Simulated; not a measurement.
# Ir4P2, PBE: a self-consistent calculation at fixed positions

Program: an electronic-structure code (development build), plane waves with its own PAW datasets. The cell is strained, with displaced atoms. It was generated, and needn't be a real material.

## Input

Lengths are in Å, energies in eV and positions fractional. Keys for the starting density, mixing and convergence are left out.

```yaml
crystal:
  lattice:
    - [-2.835126, 5.669628, 2.832793]
    - [2.837395, 0.000472, 2.834119]
    - [2.836943, 2.835261, 0.000924]
  atoms:
    - { symbol: Ir, position: [0.153568, 0.467603, 0.148916] }
    - { symbol: Ir, position: [0.639937, 0.892692, 0.195998] }
    - { symbol: Ir, position: [0.381892, 0.065308, 0.782952] }
    - { symbol: Ir, position: [0.841317, 0.572984, 0.778341] }
    - { symbol: P, position: [0.990959, 0.998836, 0.05416] }
    - { symbol: P, position: [0.46623, 0.407983, 0.091144] }
kpoints:
  mp_grid: { grid: [3, 5, 6], shift: [0.5, 0.5, 0.5] }
magnetization:
  spin_polarized: false
scf:
  occupations: { method: fermi_dirac }
  lower_state_search: "off"
hamiltonian:
  pseudopotentials: { kind: paw }
  xc: pbe
basis:
  ecutwfc: 420
```

## Result

- Free energy: -49251.8794 eV per cell, -8208.6466 eV per atom (its zero depends on the PAW datasets)
- Energy extrapolated to zero smearing: -49251.8296 eV per cell
- Valence electrons: 78
- k-points at the start of the run: 45
- Spin: not polarised

Electrons near each atom are the smooth valence density's integral over a sphere (radii in Å: Ir 1.40, P 1.39). The spheres may overlap, only waves up to 11 Å⁻¹ are summed, and the values aren't ionic charges.

| Atom | Electrons |
|---|---|
| Ir 1 | 16.47 |
| Ir 2 | 16.32 |
| Ir 3 | 16.42 |
| Ir 4 | 16.18 |
| P 5 | 5.37 |
| P 6 | 5.92 |

Long-wave Fourier components of the smooth valence density, as its integral over the cell times exp(-iG·r), in electrons:

| h k l | d, Å | Re | Im |
|---|---|---|---|
| 1 0 0 | 6.545 | -3.87 | 1.08 |
| 0 1 1 | 3.421 | 0.85 | 0.96 |
| 1 0 1 | 3.419 | -0.30 | -2.81 |
| 0 1 0 | 3.418 | -1.64 | 3.98 |
| 1 1 1 | 3.275 | 9.04 | 0.51 |
| 1 -1 0 | 3.274 | -6.13 | -0.46 |
| 0 0 1 | 3.273 | 17.7 | 0.55 |
| 2 0 0 | 3.273 | -5.49 | 0.94 |
| 1 -1 -1 | 2.837 | -33.6 | 7.51 |
| 2 0 1 | 2.835 | -33.3 | -4.12 |
| 1 1 0 | 2.833 | -30.2 | 1.84 |
| 2 -1 0 | 2.602 | 1.97 | 4.59 |
| 2 1 1 | 2.601 | 3.67 | 0.63 |
| 1 0 -1 | 2.601 | 1.69 | -1.87 |

This state isn't known to be the ground state.
